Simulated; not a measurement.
# Ni2Mn2, r2SCAN: a self-consistent calculation at fixed positions

Program: an electronic-structure code (development build), plane waves with its own PAW datasets. The cell is strained, with displaced atoms. It was generated, and needn't be a real material.

## Input

Lengths are in Å, energies in eV and positions fractional. Keys for the starting density, mixing and convergence are left out.

```yaml
crystal:
  lattice:
    - [5.38986, -0.057095, -0.056234]
    - [-0.028547, 2.6499, 0.023288]
    - [-0.037597, 0.03114, 3.583697]
  atoms:
    - { symbol: Ni, position: [0.264333, 0.448122, 0.497171] }
    - { symbol: Ni, position: [0.764169, 0.502408, 0.477055] }
    - { symbol: Mn, position: [0.976588, 0.953686, 0.029731] }
    - { symbol: Mn, position: [0.48982, 0.002095, 0.012163] }
kpoints:
  mp_grid: { grid: [4, 7, 5], shift: [0.0, 0.5, 0.0] }
magnetization:
  spin_polarized: false
scf:
  occupations: { method: fermi_dirac, width: 0.0604 }
  lower_state_search: "off"
hamiltonian:
  pseudopotentials: { kind: paw }
  xc: r2scan
basis:
  ecutwfc: 500
```

## Result

- Free energy: -19495.5217 eV per cell, -4873.8804 eV per atom (its zero depends on the PAW datasets)
- Energy extrapolated to zero smearing: -19495.4669 eV per cell
- Valence electrons: 66
- k-points at the start of the run: 71
- Spin: not polarised

Electrons near each atom are the smooth valence density's integral over a sphere (radii in Å: Ni 1.38, Mn 1.40). The spheres may overlap, only waves up to 11 Å⁻¹ are summed, and the values aren't ionic charges.

| Atom | Electrons |
|---|---|
| Ni 1 | 17.69 |
| Ni 2 | 17.79 |
| Mn 3 | 14.56 |
| Mn 4 | 14.52 |

Long-wave Fourier components of the smooth valence density, as the integral over the cell of the density times exp(-iG·r), in electrons:

| h k l | d, Å | Re | Im |
|---|---|---|---|
| 1 0 0 | 5.388 | -0.13 | 1.09 |
| 0 0 1 | 3.583 | -6.54 | -5.40 |
| 1 0 -1 | 3.012 | -2.17 | 2.26 |
| 1 0 1 | 2.955 | 1.73 | -0.29 |
| 2 0 0 | 2.694 | -6.54 | 8.65 |
| 0 1 0 | 2.649 | -6.17 | -1.28 |
| 1 -1 0 | 2.397 | 3.90 | -2.92 |
| 1 1 0 | 2.358 | -4.82 | 2.99 |
| 2 0 -1 | 2.175 | 36.5 | -0.38 |
| 0 1 1 | 2.148 | 37.2 | 5.26 |
| 2 0 1 | 2.132 | 37.6 | -0.90 |
| 0 1 -1 | 2.113 | 35.9 | 5.67 |
| 1 -1 -1 | 2.016 | -2.07 | -0.08 |
| 1 1 1 | 1.975 | 1.96 | 2.35 |

This state isn't known to be the ground state. Spin polarisation was switched off, and a magnetic state may lie much lower.
